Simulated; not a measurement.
# Sc2Au2Si2, PBE: a self-consistent calculation at fixed positions

Program: an electronic-structure code (development build), plane waves with its own PAW datasets. The cell is strained, with displaced atoms. It was generated, and needn't be a real material.

## Input

Lengths are in Å, energies in eV and positions fractional. Keys for the starting density, mixing and convergence are left out.

```yaml
crystal:
  lattice:
    - [4.119484, -0.005216, 0.00135]
    - [-2.06426, 3.583924, -0.005443]
    - [0.002181, -0.008892, 6.68369]
  atoms:
    - { symbol: Sc, position: [0.995016, 0.989005, 0.496293] }
    - { symbol: Au, position: [0.692831, 0.334802, 0.219207] }
    - { symbol: Au, position: [0.661012, 0.331577, 0.793472] }
    - { symbol: Sc, position: [0.007334, 0.013214, 0.99477] }
    - { symbol: Si, position: [0.345918, 0.675739, 0.302101] }
    - { symbol: Si, position: [0.318824, 0.68029, 0.698122] }
kpoints:
  mp_grid: { grid: [5, 5, 3], shift: [0.5, 0.5, 0.0] }
magnetization:
  spin_polarized: false
scf:
  occupations: { method: methfessel_paxton, width: 0.0126 }
  lower_state_search: "off"
hamiltonian:
  pseudopotentials: { kind: paw }
  xc: pbe
basis:
  ecutwfc: 420
```

## Result

- Free energy: -31845.9300 eV per cell, -5307.6550 eV per atom (its zero depends on the PAW datasets)
- Energy extrapolated to zero smearing: -31845.9299 eV per cell
- Valence electrons: 68
- k-points at the start of the run: 38
- Spin: not polarised

Electrons near each atom are the smooth valence density's integral over a sphere (radii in Å: Sc 1.40, Au 1.40, Si 1.40). The spheres may overlap, only waves up to 11 Å⁻¹ are summed, and the values aren't ionic charges.

| Atom | Electrons |
|---|---|
| Sc 1 | 9.77 |
| Au 2 | 18.25 |
| Au 3 | 18.24 |
| Sc 4 | 9.71 |
| Si 5 | 3.77 |
| Si 6 | 3.73 |

Long-wave Fourier components of the smooth valence density, as the integral over the cell of the density times exp(-iG·r), in electrons:

| h k l | d, Å | Re | Im |
|---|---|---|---|
| 0 0 1 | 6.684 | 5.87 | -0.22 |
| 0 1 0 | 3.581 | -0.32 | -20.4 |
| 1 -1 0 | 3.575 | -2.17 | -19.5 |
| 1 0 0 | 3.567 | 1.08 | 20.9 |
| 0 0 2 | 3.342 | -11.1 | 2.62 |
| 0 1 -1 | 3.160 | -2.41 | -7.09 |
| 1 -1 1 | 3.155 | -1.48 | -3.13 |
| 0 1 1 | 3.153 | -2.53 | -6.24 |
| 1 -1 -1 | 3.150 | -3.73 | -6.65 |
| 1 0 -1 | 3.148 | -3.56 | 6.97 |
| 1 0 1 | 3.146 | -0.80 | 3.39 |
| 0 1 -2 | 2.447 | 17.8 | 13.7 |
| 1 -1 2 | 2.444 | 21.5 | 13.7 |
| 0 1 2 | 2.440 | 20.1 | 13.7 |

This state isn't known to be the ground state.
